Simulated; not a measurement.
# ClLuO4Bi2, PBEsol with spin-orbit coupling: a self-consistent calculation at fixed positions

Program: an electronic-structure code (development build), plane waves with its own PAW datasets. The cell is strained, with displaced atoms. It was generated, and needn't be a real material.

## Input

Lengths are in Å, energies in eV and positions fractional. Keys for the starting density, mixing and convergence are left out.

```yaml
crystal:
  lattice:
    - [3.761766, 0.001625, -0.005536]
    - [0.001625, 3.748693, -0.009128]
    - [-0.012824, -0.021145, 8.64301]
  atoms:
    - { symbol: Cl, position: [0.003111, 0.984394, 0.512483] }
    - { symbol: Lu, position: [0.007319, 0.984786, 0.989948] }
    - { symbol: O, position: [0.482391, 0.978137, 0.853951] }
    - { symbol: O, position: [0.957845, 0.510996, 0.855532] }
    - { symbol: O, position: [0.521251, 0.987631, 0.148361] }
    - { symbol: O, position: [0.011803, 0.488786, 0.145748] }
    - { symbol: Bi, position: [0.508622, 0.487125, 0.748087] }
    - { symbol: Bi, position: [0.478488, 0.499724, 0.239716] }
kpoints:
  mp_grid: { grid: [5, 5, 2], shift: [0.0, 0.5, 0.0] }
magnetization:
  noncollinear: true
  spin_orbit: true
scf:
  occupations: { method: fermi_dirac }
hamiltonian:
  pseudopotentials: { kind: paw_fr }
  xc: pbesol
basis:
  ecutwfc: 420
```

## Result

- Free energy: -42500.6614 eV per cell, -5312.5827 eV per atom (its zero depends on the PAW datasets)
- Energy extrapolated to zero smearing: -42500.6612 eV per cell
- Valence electrons: 86
- k-points at the start of the run: 26
- Spin: spinor wavefunctions, with every site's spin moment under 0.01 μB

Electrons near each atom are the smooth valence density's integral over a sphere (radii in Å: Cl 1.28, Lu 1.40, O 0.95, Bi 1.40). The spheres may overlap, only waves up to 11 Å⁻¹ are summed, and the values aren't ionic charges.

| Atom | Electrons |
|---|---|
| Cl 1 | 6.15 |
| Lu 2 | 23.31 |
| O 3 | 5.85 |
| O 4 | 5.88 |
| O 5 | 5.84 |
| O 6 | 5.86 |
| Bi 7 | 13.22 |
| Bi 8 | 13.35 |

Long-wave Fourier components of the smooth valence density, as its integral over the cell times exp(-iG·r), in electrons:

| h k l | d, Å | Re | Im |
|---|---|---|---|
| 0 0 1 | 8.643 | 31.8 | 1.92 |
| 0 0 2 | 4.322 | -1.27 | 0.21 |
| 1 0 0 | 3.762 | 4.67 | -0.69 |
| 0 1 0 | 3.749 | 4.60 | 2.56 |
| 1 0 -1 | 3.453 | 15.9 | -1.53 |
| 1 0 1 | 3.446 | 12.1 | 1.11 |
| 0 1 -1 | 3.445 | 14.0 | 0.54 |
| 0 1 1 | 3.433 | 13.6 | 3.49 |
| 0 0 3 | 2.881 | -3.98 | 4.12 |
| 1 0 -2 | 2.841 | 35.3 | -2.97 |
| 0 1 -2 | 2.839 | 35.3 | -0.40 |
| 1 0 2 | 2.833 | 34.2 | 2.08 |
| 0 1 2 | 2.825 | 33.1 | 4.95 |
| 1 1 0 | 2.656 | 16.0 | 0.58 |

This state isn't known to be the ground state.
